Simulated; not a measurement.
# O6Bi8, a composed functional: a self-consistent calculation at fixed positions

Program: an electronic-structure code (development build), plane waves with its own PAW datasets. The cell is a known structure type with other elements put in, at an estimated volume. It was generated, and needn't be a real material.

## Input

Lengths are in Å, energies in eV and positions fractional. Keys for the starting density, mixing and convergence are left out.

```yaml
crystal:
  lattice:
    - [0.0, 7.330768, 0.0]
    - [7.330768, 0.0, 0.0]
    - [3.665384, 3.665384, -6.014207]
  atoms:
    - { symbol: O, position: [0.0, 0.0, 0.0] }
    - { symbol: O, position: [0.75, 0.25, 0.5] }
    - { symbol: O, position: [0.875, 0.625, 0.75] }
    - { symbol: O, position: [0.375, 0.625, 0.25] }
    - { symbol: O, position: [0.375, 0.625, 0.75] }
    - { symbol: O, position: [0.375, 0.125, 0.25] }
    - { symbol: Bi, position: [0.61, 0.383, 0.234] }
    - { symbol: Bi, position: [0.133, 0.406, 0.734] }
    - { symbol: Bi, position: [0.156, 0.383, 0.234] }
    - { symbol: Bi, position: [0.133, 0.86, 0.734] }
    - { symbol: Bi, position: [0.14, 0.867, 0.266] }
    - { symbol: Bi, position: [0.617, 0.39, 0.766] }
    - { symbol: Bi, position: [0.594, 0.867, 0.266] }
    - { symbol: Bi, position: [0.617, 0.844, 0.766] }
kpoints:
  mp_grid: { grid: [3, 3, 3], shift: [0.0, 0.0, 0.5] }
magnetization:
  spin_polarized: false
scf:
  occupations: { method: fermi_dirac }
  lower_state_search: "off"
hamiltonian:
  pseudopotentials: { kind: paw }
  xc:
    exchange: { pbe: { weight: 1.0, kappa: 0.788, mu: 0.1155 } }
    correlation: lyp
total_charge: -1
basis:
  ecutwfc: 420
```

## Result

- Free energy: -100892.0666 eV per cell, -7206.5762 eV per atom (its zero depends on the PAW datasets)
- Energy extrapolated to zero smearing: -100891.9155 eV per cell
- Valence electrons: 157
- k-points at the start of the run: 6
- Spin: not polarised

Electrons near each atom are the smooth valence density's integral over a sphere (radii in Å: O 0.95, Bi 1.40). The spheres may overlap, only waves up to 11 Å⁻¹ are summed, and the values aren't ionic charges.

| Atom | Electrons |
|---|---|
| O 1 | 5.45 |
| O 2 | 5.45 |
| O 3 | 5.52 |
| O 4 | 5.52 |
| O 5 | 5.52 |
| O 6 | 5.52 |
| Bi 7 | 12.66 |
| Bi 8 | 12.66 |
| Bi 9 | 12.66 |
| Bi 10 | 12.66 |
| Bi 11 | 12.66 |
| Bi 12 | 12.66 |
| Bi 13 | 12.66 |
| Bi 14 | 12.66 |

Long-wave Fourier components of the smooth valence density, as its integral over the cell times exp(-iG·r), in electrons:

| h k l | d, Å | Re | Im |
|---|---|---|---|
| 0 1 0 | 6.260 | -9.15 | 9.15 |
| 0 1 1 | 6.260 | -9.15 | -9.15 |
| 1 0 0 | 6.260 | -9.15 | -9.15 |
| 1 0 1 | 6.260 | -9.15 | 9.15 |
| 1 1 0 | 3.926 | 11.2 | 0.00 |
| 1 1 2 | 3.926 | 11.2 | 0.00 |
| 1 -1 1 | 3.926 | 11.2 | 0.00 |
| 1 -1 -1 | 3.926 | 11.2 | 0.00 |
| 0 2 1 | 3.665 | 11.5 | 0.00 |
| 2 0 1 | 3.665 | 11.5 | 0.00 |
| 0 1 2 | 3.518 | 11.5 | -11.5 |
| 0 1 -1 | 3.518 | 11.5 | 11.5 |
| 1 0 2 | 3.518 | 11.5 | 11.5 |
| 1 0 -1 | 3.518 | 11.5 | -11.5 |

This state isn't known to be the ground state.
